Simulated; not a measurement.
# S6Ba2Ag2Er2, PBE: a self-consistent calculation at fixed positions

Program: an electronic-structure code (development build), plane waves with its own PAW datasets. The cell is a slab in vacuum. It was generated, and needn't be a real material.

## Input

Lengths are in Å, energies in eV and positions fractional. Keys for the starting density, mixing and convergence are left out.

```yaml
crystal:
  lattice:
    - [8.668178, 0.0, 0.0]
    - [1.76852, 8.343105, 0.0]
    - [0.0, 0.0, 15.919286]
  atoms:
    - { symbol: S, position: [0.892564, 0.516203, 0.231229] }
    - { symbol: S, position: [0.356358, 0.704833, 0.025873] }
    - { symbol: S, position: [0.568971, 0.299738, 0.181403] }
    - { symbol: S, position: [0.954583, 0.003808, 0.100936] }
    - { symbol: S, position: [0.563382, 0.879396, 0.180729] }
    - { symbol: S, position: [0.328419, 0.12098, 0.021327] }
    - { symbol: Ba, position: [0.201914, 0.437495, 0.138759] }
    - { symbol: Ba, position: [0.699026, 0.557446, 0.0624] }
    - { symbol: Ag, position: [0.914576, 0.809669, 0.230194] }
    - { symbol: Ag, position: [0.870974, 0.232405, 0.225182] }
    - { symbol: Er, position: [0.257356, 0.918848, 0.144578] }
    - { symbol: Er, position: [0.644442, 0.094431, 0.053087] }
kpoints:
  mp_grid: { grid: [2, 2, 1], shift: [0.5, 0.5, 0.0] }
magnetization:
  spin_polarized: false
scf:
  occupations: { method: fermi_dirac }
  lower_state_search: "off"
hamiltonian:
  pseudopotentials: { kind: paw }
  xc: pbe
basis:
  ecutwfc: 420
```

## Result

- Free energy: -56674.7589 eV per cell, -4722.8966 eV per atom (its zero depends on the PAW datasets)
- Energy extrapolated to zero smearing: -56674.1198 eV per cell
- Valence electrons: 138
- k-points at the start of the run: 2
- Spin: not polarised

Electrons near each atom are the smooth valence density's integral over a sphere (radii in Å: S 1.32, Ba 1.40, Ag 1.40, Er 1.40). The spheres may overlap, only waves up to 11 Å⁻¹ are summed, and the values aren't ionic charges.

| Atom | Electrons |
|---|---|
| S 1 | 5.28 |
| S 2 | 5.21 |
| S 3 | 5.22 |
| S 4 | 5.25 |
| S 5 | 5.18 |
| S 6 | 5.20 |
| Ba 7 | 7.33 |
| Ba 8 | 7.34 |
| Ag 9 | 17.86 |
| Ag 10 | 17.92 |
| Er 11 | 19.98 |
| Er 12 | 19.94 |

Long-wave Fourier components of the smooth valence density, as the integral over the cell of the density times exp(-iG·r), in electrons:

| h k l | d, Å | Re | Im |
|---|---|---|---|
| 0 0 1 | 15.919 | 75.6 | -93.7 |
| 1 0 0 | 8.480 | 7.14 | 17.7 |
| 0 1 0 | 8.343 | 32.6 | -2.29 |
| 0 0 2 | 7.960 | -19.1 | -74.2 |
| 1 0 1 | 7.484 | 0.54 | -18.5 |
| 1 0 -1 | 7.484 | -30.1 | 22.1 |
| 0 1 1 | 7.390 | 24.4 | -22.8 |
| 0 1 -1 | 7.390 | 22.0 | 15.3 |
| 1 1 0 | 6.680 | 12.4 | 3.69 |
| 1 1 1 | 6.160 | 5.42 | -7.84 |
| 1 1 -1 | 6.160 | 5.48 | 13.8 |
| 1 0 2 | 5.803 | -39.9 | -7.66 |
| 1 0 -2 | 5.803 | -35.5 | -15.0 |
| 0 1 2 | 5.759 | 4.26 | -28.7 |

This state isn't known to be the ground state. Spin polarisation was switched off, and a magnetic state may lie much lower.
